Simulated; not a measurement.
# S4Pd3Cs2, PBE: a self-consistent calculation at fixed positions

Program: an electronic-structure code (development build), plane waves with its own PAW datasets. The cell is a crystal's, with a point defect. It was generated, and needn't be a real material.

## Input

Lengths are in Å, energies in eV and positions fractional. Keys for the starting density, mixing and convergence are left out.

```yaml
crystal:
  lattice:
    - [3.149252, -0.003253, 5.332549]
    - [3.157582, -6.985721, 0.000116]
    - [3.146311, -0.00552, -5.329328]
  atoms:
    - { symbol: S, position: [0.530428, 0.21893, 0.189011] }
    - { symbol: Pd, position: [0.212234, 0.222073, 0.564834] }
    - { symbol: S, position: [0.38996, 0.803234, 0.774721] }
    - { symbol: S, position: [0.752802, 0.800387, 0.410169] }
    - { symbol: Cs, position: [0.150743, 0.672283, 0.103947] }
    - { symbol: Cs, position: [0.843469, 0.264286, 0.863955] }
    - { symbol: Pd, position: [0.510283, 0.990193, 0.522287] }
    - { symbol: Pd, position: [0.028815, 0.98277, 0.520204] }
    - { symbol: S, position: [0.484402, 0.985481, 0.98889] }
kpoints:
  mp_grid: { grid: [4, 3, 4], shift: [0.0, 0.5, 0.0] }
magnetization:
  spin_polarized: false
scf:
  occupations: { method: fermi_dirac }
  lower_state_search: "off"
hamiltonian:
  pseudopotentials: { kind: paw }
  xc: pbe
basis:
  ecutwfc: 420
```

## Result

- Free energy: -35868.8119 eV per cell, -3985.4235 eV per atom (its zero depends on the PAW datasets)
- Energy extrapolated to zero smearing: -35868.7984 eV per cell
- Valence electrons: 96
- k-points at the start of the run: 26
- Spin: not polarised

Electrons near each atom are the smooth valence density's integral over a sphere (radii in Å: S 1.32, Pd 1.40, Cs 1.40). The spheres may overlap, only waves up to 11 Å⁻¹ are summed, and the values aren't ionic charges.

| Atom | Electrons |
|---|---|
| S 1 | 5.30 |
| Pd 2 | 17.51 |
| S 3 | 6.12 |
| S 4 | 5.50 |
| Cs 5 | 6.70 |
| Cs 6 | 6.70 |
| Pd 7 | 17.48 |
| Pd 8 | 17.94 |
| S 9 | 5.68 |

Long-wave Fourier components of the smooth valence density, as the integral over the cell of the density times exp(-iG·r), in electrons:

| h k l | d, Å | Re | Im |
|---|---|---|---|
| 0 1 0 | 6.981 | 41.2 | -9.18 |
| 1 0 -1 | 5.331 | -10.7 | 8.53 |
| 1 1 0 | 5.059 | -14.0 | -4.67 |
| 0 1 1 | 5.056 | -24.3 | 13.9 |
| 1 0 0 | 5.051 | -2.30 | -14.5 |
| 0 0 1 | 5.048 | -32.8 | 9.08 |
| 1 -1 -1 | 4.238 | -20.4 | -0.34 |
| 1 1 -1 | 4.236 | 0.46 | 7.66 |
| 1 2 0 | 3.536 | -12.6 | 4.74 |
| 0 2 1 | 3.535 | -17.9 | -4.53 |
| 1 -1 0 | 3.528 | 1.17 | -0.55 |
| 0 1 -1 | 3.526 | -32.1 | 1.14 |
| 0 2 0 | 3.491 | 2.04 | 0.52 |
| 1 1 1 | 3.148 | 23.8 | 4.40 |

This state isn't known to be the ground state.
